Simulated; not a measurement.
# La2Tl2, a composed functional: a self-consistent calculation at fixed positions

Program: an electronic-structure code (development build), plane waves with its own PAW datasets. The cell is a crystal's, with a point defect. It was generated, and needn't be a real material.

## Input

Lengths are in Å, energies in eV and positions fractional. Keys for the starting density, mixing and convergence are left out.

```yaml
crystal:
  lattice:
    - [5.111078, 0.12189, 0.049882]
    - [0.12189, 5.085904, -0.008834]
    - [0.042632, -0.00755, 4.438699]
  atoms:
    - { symbol: La, position: [0.434959, 0.51719, 0.071351] }
    - { symbol: Tl, position: [0.989582, 0.545253, 0.45783] }
    - { symbol: La, position: [0.488437, 0.002827, 0.499161] }
    - { symbol: Tl, position: [0.002934, 0.006042, 0.026398] }
kpoints:
  mp_grid: { grid: [4, 4, 4], shift: [0.0, 0.5, 0.0] }
magnetization:
  spin_polarized: false
scf:
  occupations: { method: fermi_dirac }
  lower_state_search: "off"
hamiltonian:
  pseudopotentials: { kind: paw }
  xc: { exchange: { b88: 0.57, rpbe: 0.43 }, correlation: vwn5 }
basis:
  ecutwfc: 420
```

## Result

- Free energy: -35810.4414 eV per cell, -8952.6103 eV per atom (its zero depends on the PAW datasets)
- Energy extrapolated to zero smearing: -35810.3704 eV per cell
- Valence electrons: 48
- k-points at the start of the run: 32
- Spin: not polarised

Electrons near each atom are the smooth valence density's integral over a sphere (radii in Å: La 1.40, Tl 1.40). The spheres may overlap, only waves up to 11 Å⁻¹ are summed, and the values aren't ionic charges.

| Atom | Electrons |
|---|---|
| La 1 | 8.45 |
| Tl 2 | 11.50 |
| La 3 | 8.39 |
| Tl 4 | 11.46 |

Long-wave Fourier components of the smooth valence density, as its integral over the cell times exp(-iG·r), in electrons:

| h k l | d, Å | Re | Im |
|---|---|---|---|
| 1 0 0 | 5.106 | 6.16 | -3.06 |
| 0 1 0 | 5.082 | 0.42 | 3.17 |
| 0 0 1 | 4.438 | -0.46 | -7.02 |
| 1 1 0 | 3.691 | -0.03 | 2.64 |
| 1 -1 0 | 3.519 | -0.16 | -0.51 |
| 1 0 1 | 3.382 | 0.26 | -3.34 |
| 0 1 -1 | 3.349 | 5.19 | -4.58 |
| 0 1 1 | 3.336 | 6.69 | 0.83 |
| 1 0 -1 | 3.318 | 1.74 | -0.60 |
| 1 1 1 | 2.853 | 20.2 | -1.44 |
| 1 1 -1 | 2.823 | 18.3 | 0.31 |
| 1 -1 1 | 2.779 | 18.4 | 3.30 |
| 1 -1 -1 | 2.736 | 17.5 | 4.68 |
| 2 0 0 | 2.553 | 16.0 | 3.12 |

This state isn't known to be the ground state.
